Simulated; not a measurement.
# Li2O4H6, r2SCAN: a self-consistent calculation at fixed positions

Program: an electronic-structure code (development build), plane waves with its own PAW datasets. The cell is strained, with displaced atoms. It was generated, and needn't be a real material.

## Input

Lengths are in Å, energies in eV and positions fractional. Keys for the starting density, mixing and convergence are left out.

```yaml
crystal:
  lattice:
    - [3.76047, 4.082342, 0.13162]
    - [3.805404, -4.12246, -0.112365]
    - [1.112872, -0.09408, -3.056946]
  atoms:
    - { symbol: Li, position: [0.351965, 0.643805, 0.477123] }
    - { symbol: Li, position: [0.654866, 0.342857, 0.491972] }
    - { symbol: O, position: [0.286062, 0.290222, 0.580949] }
    - { symbol: O, position: [0.719772, 0.714117, 0.35677] }
    - { symbol: O, position: [0.188158, 0.800814, 0.978274] }
    - { symbol: O, position: [0.779753, 0.198581, 0.991139] }
    - { symbol: H, position: [0.254475, 0.269793, 0.329393] }
    - { symbol: H, position: [0.7467, 0.734987, 0.677311] }
    - { symbol: H, position: [0.236594, 0.969368, 0.882372] }
    - { symbol: H, position: [0.997874, 0.734094, 0.157412] }
    - { symbol: H, position: [0.753467, 0.01748, 0.133698] }
    - { symbol: H, position: [0.997387, 0.240294, 0.843794] }
kpoints:
  mp_grid: { grid: [4, 4, 6], shift: [0.5, 0.0, 0.5] }
magnetization:
  spin_polarized: false
scf:
  occupations: { method: fermi_dirac, width: 0.0949 }
  lower_state_search: "off"
hamiltonian:
  pseudopotentials: { kind: paw }
  xc: r2scan
basis:
  ecutwfc: 500
```

## Result

- Free energy: -2784.8374 eV per cell, -232.0698 eV per atom (its zero depends on the PAW datasets)
- Energy extrapolated to zero smearing: -2784.8374 eV per cell
- Valence electrons: 36
- k-points at the start of the run: 48
- Spin: not polarised

Electrons near each atom are the smooth valence density's integral over a sphere (radii in Å: Li 1.40, O 0.95, H 0.66). The spheres may overlap, only waves up to 11 Å⁻¹ are summed, and the values aren't ionic charges.

| Atom | Electrons |
|---|---|
| Li 1 | 3.41 |
| Li 2 | 3.57 |
| O 3 | 5.94 |
| O 4 | 5.76 |
| O 5 | 6.03 |
| O 6 | 5.92 |
| H 7 | 1.25 |
| H 8 | 0.75 |
| H 9 | 1.22 |
| H 10 | 0.82 |
| H 11 | 1.04 |
| H 12 | 0.66 |

Long-wave Fourier components of the smooth valence density, as its integral over the cell times exp(-iG·r), in electrons:

| h k l | d, Å | Re | Im |
|---|---|---|---|
| 1 0 0 | 5.399 | -0.42 | 0.42 |
| 0 1 0 | 5.347 | -0.65 | -0.04 |
| 1 -1 0 | 4.097 | 1.69 | -0.80 |
| 1 1 0 | 3.558 | 4.18 | 1.47 |
| 0 1 1 | 3.069 | 13.0 | 2.09 |
| 0 0 1 | 3.056 | -0.86 | -0.87 |
| 1 0 1 | 2.951 | 12.4 | 2.03 |
| 1 1 1 | 2.844 | 10.7 | 1.92 |
| 2 0 0 | 2.700 | -16.8 | -1.12 |
| 0 2 0 | 2.673 | -16.2 | 0.09 |
| 2 -1 0 | 2.558 | -5.16 | -1.57 |
| 1 -2 0 | 2.542 | -6.51 | -0.80 |
| 1 -1 -1 | 2.521 | -12.2 | 0.93 |
| 1 0 -1 | 2.440 | 1.04 | 0.52 |

This state isn't known to be the ground state.
